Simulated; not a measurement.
# Ge2Lu2Ir2, PBEsol: a self-consistent calculation at fixed positions

Program: an electronic-structure code (development build), plane waves with its own PAW datasets. The cell is a known structure type with other elements put in, then strained and with its atoms displaced. It was generated, and needn't be a real material.

## Input

Lengths are in Å, energies in eV and positions fractional. Keys for the starting density, mixing and convergence are left out.

```yaml
crystal:
  lattice:
    - [4.276266, 0.0447, -0.015122]
    - [-2.099422, 3.583789, -0.001387]
    - [-0.024574, -0.01679, 6.991286]
  atoms:
    - { symbol: Ge, position: [0.34391, 0.671017, 0.290006] }
    - { symbol: Ge, position: [0.651713, 0.323145, 0.790441] }
    - { symbol: Lu, position: [0.994945, 0.007722, 0.00069] }
    - { symbol: Lu, position: [0.992675, 0.002376, 0.496827] }
    - { symbol: Ir, position: [0.319769, 0.63849, 0.702312] }
    - { symbol: Ir, position: [0.647437, 0.32122, 0.19831] }
kpoints:
  mp_grid: { grid: [5, 5, 3], shift: [0.0, 0.5, 0.0] }
magnetization:
  spin_polarized: false
scf:
  occupations: { method: fermi_dirac }
  lower_state_search: "off"
hamiltonian:
  pseudopotentials: { kind: paw }
  xc: pbesol
basis:
  ecutwfc: 420
```

## Result

- Free energy: -61332.5218 eV per cell, -10222.0870 eV per atom (its zero depends on the PAW datasets)
- Energy extrapolated to zero smearing: -61332.4456 eV per cell
- Valence electrons: 112
- k-points at the start of the run: 38
- Spin: not polarised

Electrons near each atom are the smooth valence density's integral over a sphere (radii in Å: Ge 1.40, Lu 1.40, Ir 1.40). The spheres may overlap, only waves up to 11 Å⁻¹ are summed, and the values aren't ionic charges.

| Atom | Electrons |
|---|---|
| Ge 1 | 13.39 |
| Ge 2 | 13.37 |
| Lu 3 | 23.10 |
| Lu 4 | 23.08 |
| Ir 5 | 16.17 |
| Ir 6 | 16.18 |

Long-wave Fourier components of the smooth valence density, as its integral over the cell times exp(-iG·r), in electrons:

| h k l | d, Å | Re | Im |
|---|---|---|---|
| 0 0 1 | 6.991 | 0.41 | -0.45 |
| 1 0 0 | 3.712 | 13.9 | 0.05 |
| 1 -1 0 | 3.644 | 17.6 | 2.99 |
| 0 1 0 | 3.606 | 15.5 | -3.01 |
| 0 0 2 | 3.495 | 0.49 | -2.66 |
| 1 0 -1 | 3.290 | -2.24 | 8.49 |
| 1 0 1 | 3.267 | 0.62 | 10.7 |
| 1 -1 -1 | 3.236 | 0.76 | -9.93 |
| 1 -1 1 | 3.227 | -1.36 | -10.1 |
| 0 1 -1 | 3.211 | 0.23 | -8.22 |
| 0 1 1 | 3.198 | 1.06 | -12.8 |
| 1 0 -2 | 2.556 | 46.7 | 1.58 |
| 1 0 2 | 2.534 | 45.9 | 2.89 |
| 1 -1 -2 | 2.527 | 43.8 | 1.04 |

This state isn't known to be the ground state.
